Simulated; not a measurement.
# K2OsF2Cl4, r2SCAN: a self-consistent calculation at fixed positions

Program: an electronic-structure code (development build), plane waves with its own PAW datasets. The cell is a known structure type with other elements put in, at an estimated volume. It was generated, and needn't be a real material.

## Input

Lengths are in Å, energies in eV and positions fractional. Keys for the starting density, mixing and convergence are left out.

```yaml
crystal:
  lattice:
    - [-3.566087, 3.566087, 4.464368]
    - [3.566087, -3.566087, 4.464368]
    - [3.566087, 3.566087, -4.464368]
  atoms:
    - { symbol: K, position: [0.75, 0.25, 0.5] }
    - { symbol: K, position: [0.25, 0.75, 0.5] }
    - { symbol: Os, position: [0.0, 0.0, 0.0] }
    - { symbol: F, position: [0.1999, 0.1999, 0.0] }
    - { symbol: F, position: [0.8001, 0.8001, 0.0] }
    - { symbol: Cl, position: [0.2406, 0.2406, 0.4812] }
    - { symbol: Cl, position: [0.2406, 0.7594, 0.0] }
    - { symbol: Cl, position: [0.7594, 0.7594, 0.5188] }
    - { symbol: Cl, position: [0.7594, 0.2406, 0.0] }
kpoints:
  mp_grid: { grid: [3, 3, 4], shift: [0.0, 0.0, 0.0] }
magnetization:
  spin_polarized: false
scf:
  occupations: { method: cold, width: 0.0179 }
  lower_state_search: "off"
hamiltonian:
  pseudopotentials: { kind: paw }
  xc: r2scan
basis:
  ecutwfc: 500
```

## Result

- Free energy: -20444.9903 eV per cell, -2271.6656 eV per atom (its zero depends on the PAW datasets)
- Energy extrapolated to zero smearing: -20444.9903 eV per cell
- Valence electrons: 76
- k-points at the start of the run: 14
- Spin: not polarised

Electrons near each atom are the smooth valence density's integral over a sphere (radii in Å: K 1.40, Os 1.40, F 0.96, Cl 1.28). The spheres may overlap, only waves up to 11 Å⁻¹ are summed, and the values aren't ionic charges.

| Atom | Electrons |
|---|---|
| K 1 | 7.79 |
| K 2 | 7.79 |
| Os 3 | 15.50 |
| F 4 | 6.81 |
| F 5 | 6.81 |
| Cl 6 | 6.24 |
| Cl 7 | 6.24 |
| Cl 8 | 6.24 |
| Cl 9 | 6.24 |

Long-wave Fourier components of the smooth valence density, as its integral over the cell times exp(-iG·r), in electrons:

| h k l | d, Å | Re | Im |
|---|---|---|---|
| 0 1 0 | 5.573 | 18.5 | 0.00 |
| 0 1 -1 | 5.573 | 18.5 | 0.00 |
| 1 0 0 | 5.573 | 18.5 | 0.00 |
| 1 0 -1 | 5.573 | 18.5 | 0.00 |
| 0 0 1 | 5.043 | 11.7 | 0.00 |
| 1 -1 0 | 5.043 | 11.7 | 0.00 |
| 1 1 -1 | 4.464 | 9.39 | 0.00 |
| 1 -1 1 | 3.566 | 16.4 | 0.00 |
| 1 -1 -1 | 3.566 | 16.4 | 0.00 |
| 0 2 -1 | 3.343 | 11.5 | 0.00 |
| 1 1 0 | 3.343 | 11.5 | 0.00 |
| 1 1 -2 | 3.343 | 11.5 | 0.00 |
| 2 0 -1 | 3.343 | 11.5 | 0.00 |
| 0 1 1 | 3.004 | 11.4 | 0.00 |

This state isn't known to be the ground state.
